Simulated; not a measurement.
# FeI3, a composed functional: a self-consistent calculation at fixed positions

Program: an electronic-structure code (development build), plane waves with its own PAW datasets. The system is an isolated atom, molecule or cluster in a periodic box.

## Input

Lengths are in Å, energies in eV and positions fractional. Keys for the starting density, mixing and convergence are left out.

```yaml
crystal:
  lattice:
    - [14.123726, 0.0, 0.0]
    - [0.0, 14.123726, 0.0]
    - [0.0, 0.0, 14.123726]
  atoms:
    - { symbol: Fe, position: [0.5, 0.5, 0.5] }
    - { symbol: I, position: [0.665076275, 0.5, 0.567816109] }
    - { symbol: I, position: [0.417461863, 0.642960248, 0.567816109] }
    - { symbol: I, position: [0.417461863, 0.357039752, 0.567816109] }
kpoints:
  mp_grid: { grid: [1, 1, 1], shift: [0.0, 0.0, 0.0] }
magnetization:
  spin_polarized: false
scf:
  occupations: { method: fermi_dirac }
  lower_state_search: "off"
hamiltonian:
  pseudopotentials: { kind: paw }
  xc: { exchange: r2scan, correlation: pbe }
basis:
  ecutwfc: 500
```

## Result

- Free energy: -27065.6785 eV per cell, -6766.4196 eV per atom (its zero depends on the PAW datasets)
- Energy extrapolated to zero smearing: -27065.5533 eV per cell
- Valence electrons: 67
- k-points at the start of the run: 1
- Spin: not polarised

Electrons near each atom are the smooth valence density's integral over a sphere (radii in Å: Fe 1.40, I 1.40). The spheres may overlap, only waves up to 11 Å⁻¹ are summed, and the values aren't ionic charges.

| Atom | Electrons |
|---|---|
| Fe 1 | 15.26 |
| I 2 | 15.06 |
| I 3 | 15.06 |
| I 4 | 15.06 |

Long-wave Fourier components of the smooth valence density, as its integral over the cell times exp(-iG·r), in electrons:

| h k l | d, Å | Re | Im |
|---|---|---|---|
| 0 0 1 | 14.124 | -60.9 | 20.6 |
| 0 1 0 | 14.124 | -52.8 | 0.00 |
| 1 0 0 | 14.124 | -52.8 | -2.14 |
| 0 1 1 | 9.987 | 48.2 | -15.1 |
| 0 1 -1 | 9.987 | 48.2 | 15.1 |
| 1 0 1 | 9.987 | 49.1 | -13.2 |
| 1 0 -1 | 9.987 | 47.4 | 16.9 |
| 1 1 0 | 9.987 | 40.9 | -3.89 |
| 1 -1 0 | 9.987 | 40.9 | -3.89 |
| 1 1 1 | 8.154 | -36.2 | 13.9 |
| 1 1 -1 | 8.154 | -39.3 | -6.98 |
| 1 -1 1 | 8.154 | -36.2 | 13.9 |
| 1 -1 -1 | 8.154 | -39.3 | -6.98 |
| 0 0 2 | 7.062 | 45.0 | -34.6 |

This state isn't known to be the ground state.
